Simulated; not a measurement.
# In4Zr4Sn4, r2SCAN: a self-consistent calculation at fixed positions

Program: an electronic-structure code (development build), plane waves with its own PAW datasets. The cell is a known structure type with other elements put in, at an estimated volume, with no exact symmetry. It was generated, and needn't be a real material.

## Input

Lengths are in Å, energies in eV and positions fractional. Keys for the starting density, mixing and convergence are left out.

```yaml
crystal:
  lattice:
    - [4.51915996, 0.02211713, -0.01477815]
    - [-2.24042638, 3.86127448, -0.00110727]
    - [-0.06059539, -0.04022622, 18.44586701]
  atoms:
    - { symbol: In, position: [0.339159, 0.658306, 0.163203] }
    - { symbol: In, position: [0.689751, 0.350471, 0.66055] }
    - { symbol: In, position: [0.342152, 0.666433, 0.337659] }
    - { symbol: In, position: [0.663957, 0.330095, 0.840534] }
    - { symbol: Zr, position: [0.995448, 0.993227, 0.998585] }
    - { symbol: Zr, position: [0.994753, 0.000996, 0.500642] }
    - { symbol: Sn, position: [0.335861, 0.658671, 0.615052] }
    - { symbol: Sn, position: [0.673177, 0.346338, 0.117869] }
    - { symbol: Sn, position: [0.344935, 0.669063, 0.8851] }
    - { symbol: Sn, position: [0.665814, 0.334701, 0.383231] }
    - { symbol: Zr, position: [0.006619, 0.005756, 0.250213] }
    - { symbol: Zr, position: [0.002136, 0.005337, 0.751001] }
kpoints:
  mp_grid: { grid: [5, 5, 1], shift: [0.5, 0.5, 0.5] }
magnetization:
  spin_polarized: false
scf:
  occupations: { method: gaussian, width: 0.0875 }
  lower_state_search: "off"
hamiltonian:
  pseudopotentials: { kind: paw }
  xc: r2scan
basis:
  ecutwfc: 500
```

## Result

- Free energy: -63378.0058 eV per cell, -5281.5005 eV per atom (its zero depends on the PAW datasets)
- Energy extrapolated to zero smearing: -63377.9854 eV per cell
- Valence electrons: 156
- k-points at the start of the run: 13
- Spin: not polarised

Electrons near each atom are the smooth valence density's integral over a sphere (radii in Å: In 1.40, Zr 1.40, Sn 1.40). The spheres may overlap, only waves up to 11 Å⁻¹ are summed, and the values aren't ionic charges.

| Atom | Electrons |
|---|---|
| In 1 | 11.71 |
| In 2 | 11.69 |
| In 3 | 11.71 |
| In 4 | 11.69 |
| Zr 5 | 9.70 |
| Zr 6 | 9.70 |
| Sn 7 | 12.36 |
| Sn 8 | 12.35 |
| Sn 9 | 12.36 |
| Sn 10 | 12.35 |
| Zr 11 | 9.90 |
| Zr 12 | 9.87 |

Long-wave Fourier components of the smooth valence density, as its integral over the cell times exp(-iG·r), in electrons:

| h k l | d, Å | Re | Im |
|---|---|---|---|
| 0 0 1 | 18.445 | 0.02 | -0.38 |
| 0 0 2 | 9.223 | -15.6 | 0.39 |
| 0 0 3 | 6.149 | -0.31 | 2.17 |
| 0 0 4 | 4.611 | -32.6 | 0.54 |
| 1 0 0 | 3.920 | -8.23 | 1.65 |
| 1 -1 0 | 3.886 | -5.75 | 1.46 |
| 0 1 0 | 3.872 | -10.3 | 0.22 |
| 1 0 -1 | 3.840 | 3.98 | -1.10 |
| 1 0 1 | 3.828 | -5.25 | 1.09 |
| 1 -1 -1 | 3.806 | -3.29 | 0.03 |
| 1 -1 1 | 3.800 | 4.19 | -1.18 |
| 0 1 -1 | 3.793 | -3.61 | 0.01 |
| 0 1 1 | 3.786 | 4.26 | 0.79 |
| 0 0 5 | 3.689 | 0.26 | 1.15 |

This state isn't known to be the ground state.
